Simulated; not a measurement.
# Cs2Br6Pt, PBE: a self-consistent calculation at fixed positions

Program: an electronic-structure code (development build), plane waves with its own PAW datasets. The cell is a known structure type with other elements put in, at an estimated volume. It was generated, and needn't be a real material.

## Input

Lengths are in Å, energies in eV and positions fractional. Keys for the starting density, mixing and convergence are left out.

```yaml
crystal:
  lattice:
    - [0.0, 5.333457, 5.333457]
    - [5.333457, 0.0, 5.333457]
    - [5.333457, 5.333457, 0.0]
  atoms:
    - { symbol: Cs, position: [0.25, 0.25, 0.25] }
    - { symbol: Cs, position: [0.75, 0.75, 0.75] }
    - { symbol: Br, position: [0.2392, 0.2392, 0.7608] }
    - { symbol: Br, position: [0.7608, 0.7608, 0.2392] }
    - { symbol: Br, position: [0.7608, 0.2392, 0.2392] }
    - { symbol: Br, position: [0.2392, 0.7608, 0.7608] }
    - { symbol: Br, position: [0.2392, 0.7608, 0.2392] }
    - { symbol: Br, position: [0.7608, 0.2392, 0.7608] }
    - { symbol: Pt, position: [0.0, 0.0, 0.0] }
kpoints:
  mp_grid: { grid: [3, 3, 3], shift: [0.0, 0.0, 0.0] }
magnetization:
  spin_polarized: false
scf:
  occupations: { method: fermi_dirac }
  lower_state_search: "off"
hamiltonian:
  pseudopotentials: { kind: paw }
  xc: pbe
basis:
  ecutwfc: 420
```

## Result

- Free energy: -40573.0734 eV per cell, -4508.1193 eV per atom (its zero depends on the PAW datasets)
- Energy extrapolated to zero smearing: -40573.0721 eV per cell
- Valence electrons: 78
- k-points at the start of the run: 4
- Spin: not polarised

Electrons near each atom are the smooth valence density's integral over a sphere (radii in Å: Cs 1.40, Br 1.40, Pt 1.40). The spheres may overlap, only waves up to 11 Å⁻¹ are summed, and the values aren't ionic charges.

| Atom | Electrons |
|---|---|
| Cs 1 | 6.69 |
| Cs 2 | 6.69 |
| Br 3 | 6.05 |
| Br 4 | 6.05 |
| Br 5 | 6.05 |
| Br 6 | 6.05 |
| Br 7 | 6.05 |
| Br 8 | 6.05 |
| Pt 9 | 16.84 |

Long-wave Fourier components of the smooth valence density, as its integral over the cell times exp(-iG·r), in electrons:

| h k l | d, Å | Re | Im |
|---|---|---|---|
| 0 0 1 | 6.159 | 18.0 | 0.00 |
| 0 1 0 | 6.159 | 18.0 | 0.00 |
| 1 0 0 | 6.159 | 18.0 | 0.00 |
| 1 1 1 | 6.159 | 18.0 | 0.00 |
| 0 1 1 | 5.333 | 13.4 | 0.00 |
| 1 0 1 | 5.333 | 13.4 | 0.00 |
| 1 1 0 | 5.333 | 13.4 | 0.00 |
| 0 1 -1 | 3.771 | 13.4 | 0.00 |
| 1 0 -1 | 3.771 | 13.4 | 0.00 |
| 1 1 2 | 3.771 | 13.4 | 0.00 |
| 1 2 1 | 3.771 | 13.4 | 0.00 |
| 1 -1 0 | 3.771 | 13.4 | 0.00 |
| 2 1 1 | 3.771 | 13.4 | 0.00 |
| 0 1 2 | 3.216 | 11.0 | 0.00 |

This state isn't known to be the ground state.
